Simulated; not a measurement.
# Eu2Se4, r2SCAN: a self-consistent calculation at fixed positions

Program: an electronic-structure code (development build), plane waves with its own PAW datasets. The cell is a known structure type with other elements put in, then strained and with its atoms displaced. It was generated, and needn't be a real material.

## Input

Lengths are in Å, energies in eV and positions fractional. Keys for the starting density, mixing and convergence are left out.

```yaml
crystal:
  lattice:
    - [0.077342, 4.344271, 4.25002]
    - [4.283778, 0.034697, 4.292665]
    - [4.30729, 4.410427, 0.011185]
  atoms:
    - { symbol: Eu, position: [0.006968, 0.984643, 0.001955] }
    - { symbol: Eu, position: [0.277205, 0.223698, 0.256781] }
    - { symbol: Se, position: [0.588694, 0.653413, 0.623516] }
    - { symbol: Se, position: [0.122232, 0.643288, 0.617946] }
    - { symbol: Se, position: [0.651933, 0.611148, 0.101431] }
    - { symbol: Se, position: [0.643345, 0.074164, 0.647289] }
kpoints:
  mp_grid: { grid: [4, 4, 4], shift: [0.5, 0.0, 0.0] }
magnetization:
  spin_polarized: false
scf:
  occupations: { method: fermi_dirac }
  lower_state_search: standard
hamiltonian:
  pseudopotentials: { kind: paw }
  xc: r2scan
basis:
  ecutwfc: 500
```

## Result

- Free energy: -39460.9228 eV per cell, -6576.8205 eV per atom (its zero depends on the PAW datasets)
- Energy extrapolated to zero smearing: -39460.7390 eV per cell
- Valence electrons: 98
- k-points at the start of the run: 32
- Spin: not polarised

Electrons near each atom are the smooth valence density's integral over a sphere (radii in Å: Eu 1.40, Se 1.40). The spheres may overlap, only waves up to 11 Å⁻¹ are summed, and the values aren't ionic charges.

| Atom | Electrons |
|---|---|
| Eu 1 | 14.67 |
| Eu 2 | 14.69 |
| Se 3 | 14.91 |
| Se 4 | 14.88 |
| Se 5 | 14.90 |
| Se 6 | 14.91 |

Long-wave Fourier components of the smooth valence density, as its integral over the cell times exp(-iG·r), in electrons:

| h k l | d, Å | Re | Im |
|---|---|---|---|
| 1 1 1 | 5.005 | -5.36 | -5.79 |
| 0 0 1 | 4.986 | -4.52 | 8.27 |
| 0 1 0 | 4.952 | 0.70 | 12.9 |
| 1 0 0 | 4.886 | -7.38 | 6.11 |
| 1 0 1 | 4.359 | -0.40 | 2.70 |
| 1 1 0 | 4.265 | -1.75 | 0.39 |
| 0 1 1 | 4.256 | -8.41 | -0.80 |
| 1 1 2 | 3.082 | 19.8 | -4.66 |
| 0 1 -1 | 3.060 | 20.0 | -4.93 |
| 2 1 1 | 3.037 | 19.5 | -6.64 |
| 1 2 1 | 3.032 | 19.7 | -0.37 |
| 1 -1 0 | 3.010 | 18.4 | 0.08 |
| 1 0 -1 | 2.994 | 19.3 | 4.81 |
| 1 0 2 | 2.637 | 25.0 | 20.2 |

This state isn't known to be the ground state.
